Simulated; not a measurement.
# Pd2LuSn, PBE +U: a self-consistent calculation at fixed positions

Program: an electronic-structure code (development build), plane waves with its own PAW datasets. The cell is a known structure type with other elements put in, then strained and with its atoms displaced. It was generated, and needn't be a real material.

## Input

Lengths are in Å, energies in eV and positions fractional. Keys for the starting density, mixing and convergence are left out.

```yaml
crystal:
  lattice:
    - [-0.005728, 3.329148, 3.329679]
    - [3.34811, -0.007696, 3.331646]
    - [3.335792, 3.318797, 0.004622]
  atoms:
    - { symbol: Pd, position: [0.257281, 0.252803, 0.226099] }
    - { symbol: Pd, position: [0.729379, 0.752788, 0.758097] }
    - { symbol: Lu, position: [0.494827, 0.500757, 0.490531] }
    - { symbol: Sn, position: [0.985573, 0.008536, 0.00941] }
kpoints:
  mp_grid: { grid: [5, 5, 5], shift: [0.5, 0.0, 0.5] }
magnetization:
  spin_polarized: false
scf:
  occupations: { method: fermi_dirac, width: 0.0188 }
  lower_state_search: "off"
hamiltonian:
  pseudopotentials: { kind: paw }
  xc: pbe
  hubbard:
    projectors: all-electron-ortho-atomic
    sites: [{ species: Pd, l: d, u_eff: 2.97 }]
basis:
  ecutwfc: 420
```

## Result

- Free energy: -34704.0253 eV per cell, -8676.0063 eV per atom (its zero depends on the PAW datasets)
- Energy extrapolated to zero smearing: -34704.0237 eV per cell
- Valence electrons: 75
- k-points at the start of the run: 63
- Spin: not polarised

Electrons near each atom are the smooth valence density's integral over a sphere (radii in Å: Pd 1.40, Lu 1.40, Sn 1.40). The spheres may overlap, only waves up to 11 Å⁻¹ are summed, and the values aren't ionic charges.

| Atom | Electrons |
|---|---|
| Pd 1 | 17.44 |
| Pd 2 | 17.44 |
| Lu 3 | 22.94 |
| Sn 4 | 12.32 |

Eigenvalues of the Hubbard occupation matrices (for one spin):

- Pd 1 4d: 0.94 0.94 0.94 0.95 0.96
- Pd 2 4d: 0.94 0.94 0.94 0.95 0.96

Long-wave Fourier components of the smooth valence density, as its integral over the cell times exp(-iG·r), in electrons:

| h k l | d, Å | Re | Im |
|---|---|---|---|
| 0 1 0 | 3.858 | -9.66 | -0.43 |
| 1 0 0 | 3.855 | -12.1 | 0.15 |
| 1 1 1 | 3.846 | -9.92 | -1.93 |
| 0 0 1 | 3.839 | -6.84 | -1.59 |
| 0 1 1 | 3.345 | 1.79 | -0.82 |
| 1 1 0 | 3.328 | 1.82 | 0.22 |
| 1 0 1 | 3.328 | 1.77 | -0.37 |
| 1 -1 0 | 2.365 | 39.4 | 2.56 |
| 1 2 1 | 2.362 | 39.4 | 1.77 |
| 1 0 -1 | 2.357 | 39.0 | 0.41 |
| 2 1 1 | 2.354 | 39.1 | 4.30 |
| 1 1 2 | 2.353 | 38.9 | 3.87 |
| 0 1 -1 | 2.352 | 39.1 | -2.13 |
| 0 2 1 | 2.019 | -9.00 | -1.53 |

This state isn't known to be the ground state.
